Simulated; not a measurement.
# Pt3Al, PBEsol: a self-consistent calculation at fixed positions

Program: an electronic-structure code (development build), plane waves with its own PAW datasets. The cell is a known structure type with other elements put in, then strained and with its atoms displaced. It was generated, and needn't be a real material.

## Input

Lengths are in Å, energies in eV and positions fractional. Keys for the starting density, mixing and convergence are left out.

```yaml
crystal:
  lattice:
    - [4.06441, 0.064373, -0.005723]
    - [0.064373, 3.940509, 0.113404]
    - [-0.005723, 0.113404, 3.924753]
  atoms:
    - { symbol: Pt, position: [0.067023, 0.554837, 0.561398] }
    - { symbol: Pt, position: [0.551363, 0.914463, 0.554086] }
    - { symbol: Pt, position: [0.525333, 0.488618, 0.001504] }
    - { symbol: Al, position: [0.944424, 0.044379, 0.038873] }
kpoints:
  mp_grid: { grid: [5, 5, 5], shift: [0.5, 0.5, 0.0] }
magnetization:
  spin_polarized: false
scf:
  occupations: { method: fermi_dirac }
  lower_state_search: "off"
hamiltonian:
  pseudopotentials: { kind: paw }
  xc: pbesol
basis:
  ecutwfc: 420
```

## Result

- Free energy: -37676.5653 eV per cell, -9419.1413 eV per atom (its zero depends on the PAW datasets)
- Energy extrapolated to zero smearing: -37676.5202 eV per cell
- Valence electrons: 57
- k-points at the start of the run: 63
- Spin: not polarised

Electrons near each atom are the smooth valence density's integral over a sphere (radii in Å: Pt 1.40, Al 1.40). The spheres may overlap, only waves up to 11 Å⁻¹ are summed, and the values aren't ionic charges.

| Atom | Electrons |
|---|---|
| Pt 1 | 17.22 |
| Pt 2 | 17.36 |
| Pt 3 | 17.26 |
| Al 4 | 2.30 |

Long-wave Fourier components of the smooth valence density, as its integral over the cell times exp(-iG·r), in electrons:

| h k l | d, Å | Re | Im |
|---|---|---|---|
| 1 0 0 | 4.063 | -12.7 | 1.38 |
| 0 1 0 | 3.934 | -13.3 | 9.98 |
| 0 0 1 | 3.920 | -10.4 | 9.00 |
| 1 1 0 | 2.873 | -6.92 | 4.18 |
| 0 1 1 | 2.861 | -12.5 | -9.79 |
| 1 0 -1 | 2.827 | -9.86 | 2.29 |
| 1 0 1 | 2.815 | -8.76 | 2.91 |
| 1 -1 0 | 2.782 | -6.61 | 6.29 |
| 0 1 -1 | 2.700 | -5.98 | -7.93 |
| 1 1 1 | 2.362 | 19.7 | -9.32 |
| 1 -1 -1 | 2.317 | 22.3 | -3.31 |
| 1 1 -1 | 2.275 | 21.6 | 0.61 |
| 1 -1 1 | 2.223 | 16.7 | -12.2 |
| 2 0 0 | 2.031 | 15.6 | -10.9 |

This state isn't known to be the ground state.
